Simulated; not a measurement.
# O4YClTl2, r2SCAN: a self-consistent calculation at fixed positions

Program: an electronic-structure code (development build), plane waves with its own PAW datasets. The cell is a known structure type with other elements put in, then strained and with its atoms displaced. It was generated, and needn't be a real material.

## Input

Lengths are in Å, energies in eV and positions fractional. Keys for the starting density, mixing and convergence are left out.

```yaml
crystal:
  lattice:
    - [3.82903, 0.021588, 0.011836]
    - [0.021588, 3.838252, 0.005928]
    - [0.02732, 0.013682, 8.835345]
  atoms:
    - { symbol: O, position: [0.521036, 0.043828, 0.835055] }
    - { symbol: O, position: [0.010824, 0.474964, 0.856369] }
    - { symbol: O, position: [0.464471, 0.956771, 0.153872] }
    - { symbol: O, position: [0.067491, 0.456435, 0.131407] }
    - { symbol: "Y", position: [0.963741, 0.965479, 0.9756] }
    - { symbol: Cl, position: [0.029124, 0.983315, 0.480222] }
    - { symbol: Tl, position: [0.524955, 0.485392, 0.697952] }
    - { symbol: Tl, position: [0.505714, 0.517649, 0.278447] }
kpoints:
  mp_grid: { grid: [5, 5, 2], shift: [0.0, 0.0, 0.5] }
magnetization:
  spin_polarized: false
scf:
  occupations: { method: gaussian, width: 0.0158 }
  lower_state_search: "off"
hamiltonian:
  pseudopotentials: { kind: paw }
  xc: r2scan
basis:
  ecutwfc: 500
```

## Result

- Free energy: -30134.7739 eV per cell, -3766.8467 eV per atom (its zero depends on the PAW datasets)
- Energy extrapolated to zero smearing: -30134.7737 eV per cell
- Valence electrons: 68
- k-points at the start of the run: 25
- Spin: not polarised

Electrons near each atom are the smooth valence density's integral over a sphere (radii in Å: O 0.95, Y 1.40, Cl 1.28, Tl 1.40). The spheres may overlap, only waves up to 11 Å⁻¹ are summed, and the values aren't ionic charges.

| Atom | Electrons |
|---|---|
| O 1 | 5.71 |
| O 2 | 5.68 |
| O 3 | 5.63 |
| O 4 | 5.60 |
| Y 5 | 9.07 |
| Cl 6 | 6.13 |
| Tl 7 | 11.18 |
| Tl 8 | 11.28 |

Long-wave Fourier components of the smooth valence density, as its integral over the cell times exp(-iG·r), in electrons:

| h k l | d, Å | Re | Im |
|---|---|---|---|
| 0 0 1 | 8.835 | 11.3 | 0.78 |
| 0 0 2 | 4.418 | -10.3 | 0.68 |
| 0 1 0 | 3.838 | -5.86 | -0.12 |
| 1 0 0 | 3.829 | -6.01 | -0.60 |
| 0 1 1 | 3.524 | 7.90 | 0.12 |
| 1 0 1 | 3.521 | 2.84 | 0.89 |
| 0 1 -1 | 3.516 | 1.39 | -0.87 |
| 1 0 -1 | 3.505 | 10.6 | -1.24 |
| 0 0 3 | 2.945 | -5.84 | 1.39 |
| 1 0 2 | 2.902 | 19.0 | 4.13 |
| 0 1 2 | 2.902 | 17.8 | 5.36 |
| 0 1 -2 | 2.893 | 16.5 | -2.15 |
| 1 0 -2 | 2.885 | 24.0 | -4.68 |
| 1 1 0 | 2.726 | 3.58 | 0.40 |

This state isn't known to be the ground state.
